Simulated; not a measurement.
# PbF6ZnNd2Ta2O8, PBE: a self-consistent calculation at fixed positions

Program: an electronic-structure code (development build), plane waves with its own PAW datasets. The cell is a stack of two films. It was generated, and needn't be a real material.

## Input

Lengths are in Å, energies in eV and positions fractional. Keys for the starting density, mixing and convergence are left out.

```yaml
crystal:
  lattice:
    - [5.569932, -0.078043, 0.131072]
    - [-0.182701, -5.188326, -0.066655]
    - [0.237514, 0.118554, 10.211918]
  atoms:
    - { symbol: Pb, position: [0.647486, 0.060305, 0.267769] }
    - { symbol: F, position: [0.947539, 0.244783, 0.208453] }
    - { symbol: F, position: [0.824826, 0.72373, 0.326929] }
    - { symbol: F, position: [0.101276, 0.703884, 0.08505] }
    - { symbol: F, position: [0.314402, 0.872614, 0.317862] }
    - { symbol: F, position: [0.42999, 0.384933, 0.211954] }
    - { symbol: F, position: [0.601719, 0.928571, 0.064766] }
    - { symbol: Zn, position: [0.132665, 0.555522, 0.260533] }
    - { symbol: Nd, position: [0.444196, 0.905895, 0.746123] }
    - { symbol: Nd, position: [0.933663, 0.920027, 0.483737] }
    - { symbol: Ta, position: [0.956518, 0.416041, 0.778273] }
    - { symbol: Ta, position: [0.434022, 0.42095, 0.449991] }
    - { symbol: O, position: [0.704093, 0.618545, 0.853187] }
    - { symbol: O, position: [0.182018, 0.193513, 0.855842] }
    - { symbol: O, position: [0.179326, 0.687506, 0.922988] }
    - { symbol: O, position: [0.719373, 0.122731, 0.926592] }
    - { symbol: O, position: [0.603662, 0.646017, 0.56771] }
    - { symbol: O, position: [0.293795, 0.163191, 0.563462] }
    - { symbol: O, position: [0.794611, 0.162705, 0.658592] }
    - { symbol: O, position: [0.096663, 0.654685, 0.662568] }
kpoints:
  mp_grid: { grid: [3, 4, 2], shift: [0.5, 0.0, 0.5] }
magnetization:
  spin_polarized: false
scf:
  occupations: { method: fermi_dirac }
  lower_state_search: "off"
hamiltonian:
  pseudopotentials: { kind: paw }
  xc: pbe
basis:
  ecutwfc: 420
```

## Result

- Free energy: -59136.2991 eV per cell, -2956.8150 eV per atom (its zero depends on the PAW datasets)
- Energy extrapolated to zero smearing: -59135.6485 eV per cell
- Valence electrons: 170
- k-points at the start of the run: 12
- Spin: not polarised

Electrons near each atom are the smooth valence density's integral over a sphere (radii in Å: Pb 1.40, F 0.96, Zn 1.40, Nd 1.40, Ta 1.40, O 0.95). The spheres may overlap, only waves up to 11 Å⁻¹ are summed, and the values aren't ionic charges.

| Atom | Electrons |
|---|---|
| Pb 1 | 12.39 |
| F 2 | 6.76 |
| F 3 | 6.86 |
| F 4 | 6.60 |
| F 5 | 6.75 |
| F 6 | 6.72 |
| F 7 | 6.56 |
| Zn 8 | 11.87 |
| Nd 9 | 11.39 |
| Nd 10 | 11.77 |
| Ta 11 | 11.84 |
| Ta 12 | 11.36 |
| O 13 | 5.60 |
| O 14 | 5.59 |
| O 15 | 5.34 |
| O 16 | 5.28 |
| O 17 | 5.69 |
| O 18 | 5.66 |
| O 19 | 5.69 |
| O 20 | 5.73 |

Long-wave Fourier components of the smooth valence density, as its integral over the cell times exp(-iG·r), in electrons:

| h k l | d, Å | Re | Im |
|---|---|---|---|
| 0 0 1 | 10.201 | -14.1 | -7.12 |
| 1 0 0 | 5.565 | 3.49 | 0.50 |
| 0 1 0 | 5.189 | 2.65 | 9.01 |
| 0 0 2 | 5.101 | -27.1 | 9.58 |
| 1 0 1 | 4.983 | 2.69 | 4.46 |
| 1 0 -1 | 4.793 | 6.46 | -2.89 |
| 0 1 -1 | 4.671 | -2.63 | -0.48 |
| 0 1 1 | 4.580 | 1.40 | 0.11 |
| 1 0 2 | 3.849 | -6.49 | 1.24 |
| 1 -1 0 | 3.834 | -19.3 | 11.7 |
| 1 1 0 | 3.757 | -8.70 | 20.6 |
| 0 1 -2 | 3.683 | 10.2 | 9.97 |
| 1 0 -2 | 3.677 | -4.66 | 1.45 |
| 1 -1 1 | 3.649 | -21.9 | 5.65 |

This state isn't known to be the ground state.
